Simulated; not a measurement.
# SrGeN3, r2SCAN: a self-consistent calculation at fixed positions

Program: an electronic-structure code (development build), plane waves with its own PAW datasets. The cell is a known structure type with other elements put in, at an estimated volume. It was generated, and needn't be a real material.

## Input

Lengths are in Å, energies in eV and positions fractional. Keys for the starting density, mixing and convergence are left out.

```yaml
crystal:
  lattice:
    - [3.846438, 0.0, 0.0]
    - [0.0, 3.846438, 0.0]
    - [0.0, 0.0, 3.846438]
  atoms:
    - { symbol: Sr, position: [0.0, 0.0, 0.0] }
    - { symbol: Ge, position: [0.5, 0.5, 0.5] }
    - { symbol: "N", position: [0.0, 0.5, 0.5] }
    - { symbol: "N", position: [0.5, 0.0, 0.5] }
    - { symbol: "N", position: [0.5, 0.5, 0.0] }
kpoints:
  mp_grid: { grid: [5, 5, 5], shift: [0.0, 0.0, 0.0] }
magnetization:
  spin_polarized: false
scf:
  occupations: { method: fermi_dirac }
  lower_state_search: "off"
hamiltonian:
  pseudopotentials: { kind: paw }
  xc: r2scan
basis:
  ecutwfc: 500
```

## Result

- Free energy: -9010.1645 eV per cell, -1802.0329 eV per atom (its zero depends on the PAW datasets)
- Energy extrapolated to zero smearing: -9010.0794 eV per cell
- Valence electrons: 39
- k-points at the start of the run: 10
- Spin: not polarised

Electrons near each atom are the smooth valence density's integral over a sphere (radii in Å: Sr 1.40, Ge 1.40, N 1.02). The spheres may overlap, only waves up to 11 Å⁻¹ are summed, and the values aren't ionic charges.

| Atom | Electrons |
|---|---|
| Sr 1 | 8.10 |
| Ge 2 | 14.53 |
| N 3 | 4.82 |
| N 4 | 4.82 |
| N 5 | 4.82 |

Long-wave Fourier components of the smooth valence density, as its integral over the cell times exp(-iG·r), in electrons:

| h k l | d, Å | Re | Im |
|---|---|---|---|
| 0 0 1 | 3.846 | -8.74 | 0.00 |
| 0 1 0 | 3.846 | -8.74 | 0.00 |
| 1 0 0 | 3.846 | -8.74 | 0.00 |
| 0 1 1 | 2.720 | 9.98 | 0.00 |
| 0 1 -1 | 2.720 | 9.98 | 0.00 |
| 1 0 1 | 2.720 | 9.98 | 0.00 |
| 1 0 -1 | 2.720 | 9.98 | 0.00 |
| 1 1 0 | 2.720 | 9.98 | 0.00 |
| 1 -1 0 | 2.720 | 9.98 | 0.00 |
| 1 1 1 | 2.221 | 2.33 | 0.00 |
| 1 1 -1 | 2.221 | 2.33 | 0.00 |
| 1 -1 1 | 2.221 | 2.33 | 0.00 |
| 1 -1 -1 | 2.221 | 2.33 | 0.00 |
| 0 0 2 | 1.923 | 14.9 | 0.00 |

This state isn't known to be the ground state.
